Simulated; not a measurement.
# YbW2, a composed functional: a self-consistent calculation at fixed positions

Program: an electronic-structure code (development build), plane waves with its own PAW datasets. The cell is a known structure type with other elements put in, at an estimated volume. It was generated, and needn't be a real material.

## Input

Lengths are in Å, energies in eV and positions fractional. Keys for the starting density, mixing and convergence are left out.

```yaml
crystal:
  lattice:
    - [0.0, 3.049503, 3.049503]
    - [3.049503, 0.0, 3.049503]
    - [3.049503, 3.049503, 0.0]
  atoms:
    - { symbol: Yb, position: [0.0, 0.0, 0.0] }
    - { symbol: W, position: [0.25, 0.25, 0.25] }
    - { symbol: W, position: [0.75, 0.75, 0.75] }
kpoints:
  mp_grid: { grid: [5, 5, 5], shift: [0.0, 0.0, 0.0] }
magnetization:
  spin_polarized: false
scf:
  occupations: { method: gaussian, width: 0.0718 }
  lower_state_search: "off"
hamiltonian:
  pseudopotentials: { kind: paw }
  xc:
    exchange: { pbe: { weight: 1.0, kappa: 1.021, mu: 0.1946 } }
    correlation: pbesol
basis:
  ecutwfc: 420
```

## Result

- Free energy: -34507.8789 eV per cell, -11502.6263 eV per atom (its zero depends on the PAW datasets)
- Energy extrapolated to zero smearing: -34507.8749 eV per cell
- Valence electrons: 52
- k-points at the start of the run: 10
- Spin: not polarised

Electrons near each atom are the smooth valence density's integral over a sphere (radii in Å: Yb 1.40, W 1.40). The spheres may overlap, only waves up to 11 Å⁻¹ are summed, and the values aren't ionic charges.

| Atom | Electrons |
|---|---|
| Yb 1 | 23.13 |
| W 2 | 12.54 |
| W 3 | 12.54 |

Long-wave Fourier components of the smooth valence density, as its integral over the cell times exp(-iG·r), in electrons:

| h k l | d, Å | Re | Im |
|---|---|---|---|
| 0 0 1 | 3.521 | 17.9 | 0.00 |
| 0 1 0 | 3.521 | 17.9 | 0.00 |
| 1 0 0 | 3.521 | 17.9 | 0.00 |
| 1 1 1 | 3.521 | 17.9 | 0.00 |
| 0 1 1 | 3.050 | 1.74 | 0.00 |
| 1 0 1 | 3.050 | 1.74 | 0.00 |
| 1 1 0 | 3.050 | 1.74 | 0.00 |
| 0 1 -1 | 2.156 | 21.7 | 0.00 |
| 1 0 -1 | 2.156 | 21.7 | 0.00 |
| 1 1 2 | 2.156 | 21.7 | 0.00 |
| 1 -1 0 | 2.156 | 21.7 | 0.00 |
| 1 2 1 | 2.156 | 21.7 | 0.00 |
| 2 1 1 | 2.156 | 21.7 | 0.00 |
| 0 1 2 | 1.839 | 10.5 | 0.00 |

This state isn't known to be the ground state.
